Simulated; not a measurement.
# H4IrSr2, PBE: a self-consistent calculation at fixed positions

Program: an electronic-structure code (development build), plane waves with its own PAW datasets. The cell is a known structure type with other elements put in, then strained and with its atoms displaced. It was generated, and needn't be a real material.

## Input

Lengths are in Å, energies in eV and positions fractional. Keys for the starting density, mixing and convergence are left out.

```yaml
crystal:
  lattice:
    - [-2.758296, 2.844727, 3.607765]
    - [2.984158, -2.895403, 3.822083]
    - [2.813406, 2.950513, -3.647039]
  atoms:
    - { symbol: H, position: [0.222629, 0.199124, 0.440357] }
    - { symbol: H, position: [0.191055, 0.786867, 0.996913] }
    - { symbol: H, position: [0.811735, 0.803978, 0.622983] }
    - { symbol: H, position: [0.781122, 0.214576, 0.994991] }
    - { symbol: Ir, position: [0.000952, 0.945158, 0.968289] }
    - { symbol: Sr, position: [0.758965, 0.252006, 0.475231] }
    - { symbol: Sr, position: [0.231949, 0.745071, 0.515341] }
kpoints:
  mp_grid: { grid: [4, 4, 4], shift: [0.0, 0.0, 0.5] }
magnetization:
  spin_polarized: false
scf:
  occupations: { method: fermi_dirac }
  lower_state_search: "off"
hamiltonian:
  pseudopotentials: { kind: paw }
  xc: pbe
basis:
  ecutwfc: 420
```

## Result

- Free energy: -19089.1150 eV per cell, -2727.0164 eV per atom (its zero depends on the PAW datasets)
- Energy extrapolated to zero smearing: -19089.0781 eV per cell
- Valence electrons: 41
- k-points at the start of the run: 32
- Spin: not polarised

Electrons near each atom are the smooth valence density's integral over a sphere (radii in Å: H 0.66, Ir 1.40, Sr 1.40). The spheres may overlap, only waves up to 11 Å⁻¹ are summed, and the values aren't ionic charges.

| Atom | Electrons |
|---|---|
| H 1 | 0.62 |
| H 2 | 0.91 |
| H 3 | 0.88 |
| H 4 | 0.62 |
| Ir 5 | 16.45 |
| Sr 6 | 7.99 |
| Sr 7 | 8.01 |

Long-wave Fourier components of the smooth valence density, as its integral over the cell times exp(-iG·r), in electrons:

| h k l | d, Å | Re | Im |
|---|---|---|---|
| 0 1 0 | 4.705 | 13.5 | 4.60 |
| 0 1 -1 | 4.599 | 16.2 | 2.01 |
| 1 0 0 | 4.535 | 15.5 | -0.06 |
| 1 0 -1 | 4.435 | 11.2 | -2.61 |
| 0 0 1 | 4.136 | 0.58 | 2.60 |
| 1 -1 0 | 4.056 | -0.11 | -5.03 |
| 1 1 -1 | 3.709 | 3.65 | 1.77 |
| 1 -1 1 | 2.897 | 16.1 | -0.81 |
| 1 -1 -1 | 2.894 | 14.5 | -5.41 |
| 0 2 -1 | 2.812 | 16.7 | 4.60 |
| 1 1 0 | 2.808 | 17.4 | 3.66 |
| 1 1 -2 | 2.717 | 16.7 | -1.07 |
| 2 0 -1 | 2.668 | 16.3 | -1.90 |
| 0 1 1 | 2.500 | 5.32 | 4.38 |

This state isn't known to be the ground state.
